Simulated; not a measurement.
# ReO6LuSr2, a composed functional: a self-consistent calculation at fixed positions

Program: an electronic-structure code (development build), plane waves with its own PAW datasets. The cell is a known structure type with other elements put in, at an estimated volume. It was generated, and needn't be a real material.

## Input

Lengths are in Å, energies in eV and positions fractional. Keys for the starting density, mixing and convergence are left out.

```yaml
crystal:
  lattice:
    - [0.0, 4.100273, 4.100273]
    - [4.100273, 0.0, 4.100273]
    - [4.100273, 4.100273, 0.0]
  atoms:
    - { symbol: Re, position: [0.0, 0.0, 0.0] }
    - { symbol: O, position: [0.75, 0.25, 0.25] }
    - { symbol: O, position: [0.25, 0.75, 0.25] }
    - { symbol: O, position: [0.25, 0.75, 0.75] }
    - { symbol: O, position: [0.75, 0.25, 0.75] }
    - { symbol: O, position: [0.25, 0.25, 0.75] }
    - { symbol: O, position: [0.75, 0.75, 0.25] }
    - { symbol: Lu, position: [0.5, 0.5, 0.5] }
    - { symbol: Sr, position: [0.25, 0.25, 0.25] }
    - { symbol: Sr, position: [0.75, 0.75, 0.75] }
kpoints:
  mp_grid: { grid: [4, 4, 4], shift: [0.0, 0.0, 0.0] }
magnetization:
  spin_polarized: false
scf:
  occupations: { method: fermi_dirac, width: 0.0604 }
  lower_state_search: "off"
hamiltonian:
  pseudopotentials: { kind: paw }
  xc: { exchange: { pbe: 0.28, slater: 0.72 }, correlation: pbe }
basis:
  ecutwfc: 420
```

## Result

- Free energy: -35329.3550 eV per cell, -3532.9355 eV per atom (its zero depends on the PAW datasets)
- Energy extrapolated to zero smearing: -35329.3289 eV per cell
- Valence electrons: 96
- k-points at the start of the run: 8
- Spin: not polarised

Electrons near each atom are the smooth valence density's integral over a sphere (radii in Å: Re 1.40, O 0.95, Lu 1.40, Sr 1.40). The spheres may overlap, only waves up to 11 Å⁻¹ are summed, and the values aren't ionic charges.

| Atom | Electrons |
|---|---|
| Re 1 | 13.85 |
| O 2 | 5.65 |
| O 3 | 5.65 |
| O 4 | 5.65 |
| O 5 | 5.65 |
| O 6 | 5.65 |
| O 7 | 5.65 |
| Lu 8 | 23.96 |
| Sr 9 | 7.96 |
| Sr 10 | 7.96 |

Long-wave Fourier components of the smooth valence density, as its integral over the cell times exp(-iG·r), in electrons:

| h k l | d, Å | Re | Im |
|---|---|---|---|
| 0 0 1 | 4.735 | -9.73 | 0.00 |
| 0 1 0 | 4.735 | -9.73 | 0.00 |
| 1 0 0 | 4.735 | -9.73 | 0.00 |
| 1 1 1 | 4.735 | -9.73 | 0.00 |
| 0 1 1 | 4.100 | 28.3 | 0.00 |
| 1 0 1 | 4.100 | 28.3 | 0.00 |
| 1 1 0 | 4.100 | 28.3 | 0.00 |
| 0 1 -1 | 2.899 | 24.7 | 0.00 |
| 1 0 -1 | 2.899 | 24.7 | 0.00 |
| 1 1 2 | 2.899 | 24.7 | 0.00 |
| 1 2 1 | 2.899 | 24.7 | 0.00 |
| 1 -1 0 | 2.899 | 24.7 | 0.00 |
| 2 1 1 | 2.899 | 24.7 | 0.00 |
| 0 1 2 | 2.473 | -8.80 | 0.00 |

This state isn't known to be the ground state.
